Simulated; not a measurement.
# Li8H8Rh, a composed functional: a self-consistent calculation at fixed positions

Program: an electronic-structure code (development build), plane waves with its own PAW datasets. The cell is a crystal's, with a point defect. It was generated, and needn't be a real material.

## Input

Lengths are in Å, energies in eV and positions fractional. Keys for the starting density, mixing and convergence are left out.

```yaml
crystal:
  lattice:
    - [-6.009376, -0.04992, 4.069097]
    - [2.93546, -3.061042, 1.966334]
    - [3.013968, 3.168137, 2.010386]
  atoms:
    - { symbol: Li, position: [0.304537, 0.473396, 0.914308] }
    - { symbol: Li, position: [0.804995, 0.98808, 0.398645] }
    - { symbol: Li, position: [0.104999, 0.514077, 0.309514] }
    - { symbol: Li, position: [0.599031, 0.999471, 0.758568] }
    - { symbol: Li, position: [0.197268, 0.994483, 0.608916] }
    - { symbol: Li, position: [0.701323, 0.531047, 0.080708] }
    - { symbol: Li, position: [0.400115, 0.999356, 0.223859] }
    - { symbol: Li, position: [0.889396, 0.521322, 0.696726] }
    - { symbol: H, position: [0.477932, 0.236101, 0.836077] }
    - { symbol: H, position: [0.970729, 0.731574, 0.331293] }
    - { symbol: H, position: [0.145931, 0.778106, 0.932363] }
    - { symbol: H, position: [0.643675, 0.280086, 0.438381] }
    - { symbol: H, position: [0.025761, 0.266269, 0.684276] }
    - { symbol: H, position: [0.542618, 0.770727, 0.204582] }
    - { symbol: H, position: [0.344822, 0.72963, 0.559178] }
    - { symbol: H, position: [0.85677, 0.225587, 0.07551] }
    - { symbol: Rh, position: [0.013877, 0.983879, 0.004991] }
kpoints:
  mp_grid: { grid: [3, 4, 4], shift: [0.5, 0.0, 0.0] }
magnetization:
  spin_polarized: false
scf:
  occupations: { method: fermi_dirac }
  lower_state_search: "off"
hamiltonian:
  pseudopotentials: { kind: paw }
  xc: { exchange: r2scan, correlation: pbesol }
basis:
  ecutwfc: 500
```

## Result

- Free energy: -8202.5901 eV per cell, -482.5053 eV per atom (its zero depends on the PAW datasets)
- Energy extrapolated to zero smearing: -8202.5513 eV per cell
- Valence electrons: 49
- k-points at the start of the run: 26
- Spin: not polarised

Electrons near each atom are the smooth valence density's integral over a sphere (radii in Å: Li 1.40, H 0.66, Rh 1.40). The spheres may overlap, only waves up to 11 Å⁻¹ are summed, and the values aren't ionic charges.

| Atom | Electrons |
|---|---|
| Li 1 | 2.77 |
| Li 2 | 2.93 |
| Li 3 | 3.06 |
| Li 4 | 2.87 |
| Li 5 | 2.98 |
| Li 6 | 2.81 |
| Li 7 | 2.96 |
| Li 8 | 2.95 |
| H 9 | 0.67 |
| H 10 | 0.70 |
| H 11 | 0.74 |
| H 12 | 0.66 |
| H 13 | 0.67 |
| H 14 | 0.66 |
| H 15 | 0.67 |
| H 16 | 0.67 |
| Rh 17 | 16.44 |

Long-wave Fourier components of the smooth valence density, as its integral over the cell times exp(-iG·r), in electrons:

| h k l | d, Å | Re | Im |
|---|---|---|---|
| 1 0 0 | 6.722 | 15.2 | -1.16 |
| 0 0 1 | 4.599 | 12.9 | -0.36 |
| 0 1 0 | 4.480 | 13.9 | 2.22 |
| 1 0 -1 | 4.369 | 8.74 | -0.90 |
| 1 -1 0 | 4.258 | 7.66 | -3.22 |
| 1 -1 -1 | 3.549 | 12.6 | -2.23 |
| 1 0 1 | 3.401 | 9.87 | -1.46 |
| 2 0 0 | 3.361 | 9.67 | -2.04 |
| 1 1 0 | 3.357 | 9.22 | 0.53 |
| 0 1 1 | 3.313 | 9.60 | 0.29 |
| 2 0 -1 | 3.135 | 10.5 | -1.17 |
| 0 1 -1 | 3.114 | 5.24 | 0.94 |
| 2 -1 0 | 3.090 | 10.7 | -2.78 |
| 2 -1 -1 | 2.989 | 5.22 | -3.15 |

This state isn't known to be the ground state.
